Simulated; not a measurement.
# PdI2, r2SCAN: a self-consistent calculation at fixed positions

Program: an electronic-structure code (development build), plane waves with its own PAW datasets. The cell is a known structure type with other elements put in, at an estimated volume. It was generated, and needn't be a real material.

## Input

Lengths are in Å, energies in eV and positions fractional. Keys for the starting density, mixing and convergence are left out.

```yaml
crystal:
  lattice:
    - [1.98656795, 3.4408369, 0.0]
    - [-1.98656795, 3.4408369, 0.0]
    - [-1.98656795, 1.1469416, 6.6811073]
  atoms:
    - { symbol: Pd, position: [0.0, 0.0, 0.0] }
    - { symbol: I, position: [0.25, 0.5, 0.75] }
    - { symbol: I, position: [0.75, 0.5, 0.25] }
kpoints:
  mp_grid: { grid: [5, 6, 3], shift: [0.0, 0.0, 0.0] }
magnetization:
  spin_polarized: false
scf:
  occupations: { method: fermi_dirac }
  lower_state_search: "off"
hamiltonian:
  pseudopotentials: { kind: paw }
  xc: r2scan
basis:
  ecutwfc: 500
```

## Result

- Free energy: -22042.2294 eV per cell, -7347.4098 eV per atom (its zero depends on the PAW datasets)
- Energy extrapolated to zero smearing: -22042.1674 eV per cell
- Valence electrons: 52
- k-points at the start of the run: 46
- Spin: not polarised

Electrons near each atom are the smooth valence density's integral over a sphere (radii in Å: Pd 1.40, I 1.40). The spheres may overlap, only waves up to 11 Å⁻¹ are summed, and the values aren't ionic charges.

| Atom | Electrons |
|---|---|
| Pd 1 | 17.13 |
| I 2 | 15.06 |
| I 3 | 15.06 |

Long-wave Fourier components of the smooth valence density, as the integral over the cell of the density times exp(-iG·r), in electrons:

| h k l | d, Å | Re | Im |
|---|---|---|---|
| 0 0 1 | 6.681 | 16.3 | 0.00 |
| 1 1 0 | 3.391 | 12.7 | 0.00 |
| 0 1 1 | 3.391 | 12.7 | 0.00 |
| 1 0 0 | 3.391 | 12.7 | 0.00 |
| 0 0 2 | 3.341 | -9.38 | 0.00 |
| 0 1 0 | 3.254 | -9.18 | 0.00 |
| 1 1 1 | 3.254 | -9.18 | 0.00 |
| 1 0 -1 | 3.254 | -9.18 | 0.00 |
| 1 1 -1 | 2.837 | 30.3 | 0.00 |
| 0 1 2 | 2.837 | 30.3 | 0.00 |
| 1 0 1 | 2.837 | 30.3 | 0.00 |
| 0 1 -1 | 2.611 | 10.3 | 0.00 |
| 1 0 -2 | 2.611 | 10.3 | 0.00 |
| 1 1 2 | 2.611 | 10.3 | 0.00 |

This state isn't known to be the ground state.
